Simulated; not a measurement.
# Sb2La4, r2SCAN: a self-consistent calculation at fixed positions

Program: an electronic-structure code (development build), plane waves with its own PAW datasets. The cell is strained, with displaced atoms. It was generated, and needn't be a real material.

## Input

Lengths are in Å, energies in eV and positions fractional. Keys for the starting density, mixing and convergence are left out.

```yaml
crystal:
  lattice:
    - [0.031396, 4.600212, -0.048459]
    - [4.694248, 0.031396, -0.086279]
    - [2.531485, 2.410534, -9.007618]
  atoms:
    - { symbol: Sb, position: [0.129999, 0.116991, 0.751133] }
    - { symbol: Sb, position: [0.841667, 0.816402, 0.302646] }
    - { symbol: La, position: [0.53215, 0.994496, 0.983215] }
    - { symbol: La, position: [0.014755, 0.49655, 1.7e-05] }
    - { symbol: La, position: [0.317443, 0.305301, 0.337395] }
    - { symbol: La, position: [0.712388, 0.743037, 0.647575] }
kpoints:
  mp_grid: { grid: [4, 4, 2], shift: [0.0, 0.0, 0.0] }
magnetization:
  spin_polarized: false
scf:
  occupations: { method: fermi_dirac }
  lower_state_search: "off"
hamiltonian:
  pseudopotentials: { kind: paw }
  xc: r2scan
basis:
  ecutwfc: 500
```

## Result

- Free energy: -38062.5592 eV per cell, -6343.7599 eV per atom (its zero depends on the PAW datasets)
- Energy extrapolated to zero smearing: -38062.4339 eV per cell
- Valence electrons: 74
- k-points at the start of the run: 20
- Spin: not polarised

Electrons near each atom are the smooth valence density's integral over a sphere (radii in Å: Sb 1.40, La 1.40). The spheres may overlap, only waves up to 11 Å⁻¹ are summed, and the values aren't ionic charges.

| Atom | Electrons |
|---|---|
| Sb 1 | 13.34 |
| Sb 2 | 13.26 |
| La 3 | 8.41 |
| La 4 | 8.38 |
| La 5 | 8.17 |
| La 6 | 8.19 |

Long-wave Fourier components of the smooth valence density, as its integral over the cell times exp(-iG·r), in electrons:

| h k l | d, Å | Re | Im |
|---|---|---|---|
| 0 0 1 | 8.934 | 4.04 | 1.27 |
| 0 1 1 | 4.580 | 6.97 | 2.48 |
| 0 1 0 | 4.497 | 10.8 | 3.38 |
| 1 0 1 | 4.476 | 7.67 | -0.83 |
| 0 0 2 | 4.467 | -12.4 | 8.33 |
| 1 0 0 | 4.432 | 10.0 | 2.43 |
| 0 1 2 | 3.754 | -6.58 | 2.82 |
| 1 0 2 | 3.677 | -6.33 | 3.75 |
| 0 1 -1 | 3.621 | -7.75 | -9.25 |
| 1 0 -1 | 3.604 | -7.30 | -4.86 |
| 1 1 1 | 3.306 | 18.0 | 1.47 |
| 1 -1 0 | 3.263 | 19.1 | -0.22 |
| 1 1 2 | 3.143 | -10.5 | 0.31 |
| 1 -1 -1 | 3.076 | -13.8 | 1.67 |

This state isn't known to be the ground state.
